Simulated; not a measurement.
# SnSe4Cu2Zn, PBE: a self-consistent calculation at fixed positions

Program: an electronic-structure code (development build), plane waves with its own PAW datasets. The cell matches entry 1531983 of the Crystallography Open Database, at 0.979 times its volume per atom.

## Input

Lengths are in Å, energies in eV and positions fractional. Keys for the starting density, mixing and convergence are left out.

```yaml
crystal:
  lattice:
    - [0.0, 5.648667, 0.0]
    - [5.648667, 0.0, 0.0]
    - [2.824334, 2.824334, -5.629502]
  atoms:
    - { symbol: Sn, position: [0.5, 0.5, 0.0] }
    - { symbol: Se, position: [0.6301, 0.6301, 0.2572] }
    - { symbol: Se, position: [0.3699, 0.8873, 0.7428] }
    - { symbol: Se, position: [0.1127, 0.1127, 0.2572] }
    - { symbol: Se, position: [0.8873, 0.3699, 0.7428] }
    - { symbol: Cu, position: [0.75, 0.25, 0.5] }
    - { symbol: Cu, position: [0.25, 0.75, 0.5] }
    - { symbol: Zn, position: [0.0, 0.0, 0.0] }
kpoints:
  mp_grid: { grid: [4, 4, 3], shift: [0.0, 0.0, 0.0] }
magnetization:
  spin_polarized: false
scf:
  occupations: { method: methfessel_paxton, width: 0.0478 }
  lower_state_search: "off"
hamiltonian:
  pseudopotentials: { kind: paw }
  xc: pbe
basis:
  ecutwfc: 420
```

## Result

- Free energy: -44472.7184 eV per cell, -5559.0898 eV per atom (its zero depends on the PAW datasets)
- Energy extrapolated to zero smearing: -44472.7183 eV per cell
- Valence electrons: 128
- k-points at the start of the run: 17
- Spin: not polarised

Electrons near each atom are the smooth valence density's integral over a sphere (radii in Å: Sn 1.40, Se 1.40, Cu 1.40, Zn 1.40). The spheres may overlap, only waves up to 11 Å⁻¹ are summed, and the values aren't ionic charges.

| Atom | Electrons |
|---|---|
| Sn 1 | 12.30 |
| Se 2 | 15.17 |
| Se 3 | 15.17 |
| Se 4 | 15.17 |
| Se 5 | 15.17 |
| Cu 6 | 18.57 |
| Cu 7 | 18.57 |
| Zn 8 | 11.43 |

Long-wave Fourier components of the smooth valence density, as its integral over the cell times exp(-iG·r), in electrons:

| h k l | d, Å | Re | Im |
|---|---|---|---|
| 0 0 1 | 5.630 | -15.3 | 0.00 |
| 0 1 0 | 5.049 | 1.31 | 0.00 |
| 0 1 1 | 5.049 | 1.31 | 0.00 |
| 1 0 0 | 5.049 | 1.31 | 0.00 |
| 1 0 1 | 5.049 | 1.31 | 0.00 |
| 1 1 1 | 3.994 | -12.9 | 0.00 |
| 1 -1 0 | 3.994 | -12.9 | 0.00 |
| 1 1 0 | 3.258 | 47.6 | -45.6 |
| 1 1 2 | 3.258 | 47.6 | 45.6 |
| 1 -1 1 | 3.258 | 47.6 | -45.6 |
| 1 -1 -1 | 3.258 | 47.6 | 45.6 |
| 0 1 -1 | 3.126 | -1.55 | 0.00 |
| 1 0 2 | 3.126 | -1.55 | 0.00 |
| 1 0 -1 | 3.126 | -1.55 | 0.00 |

This state isn't known to be the ground state.
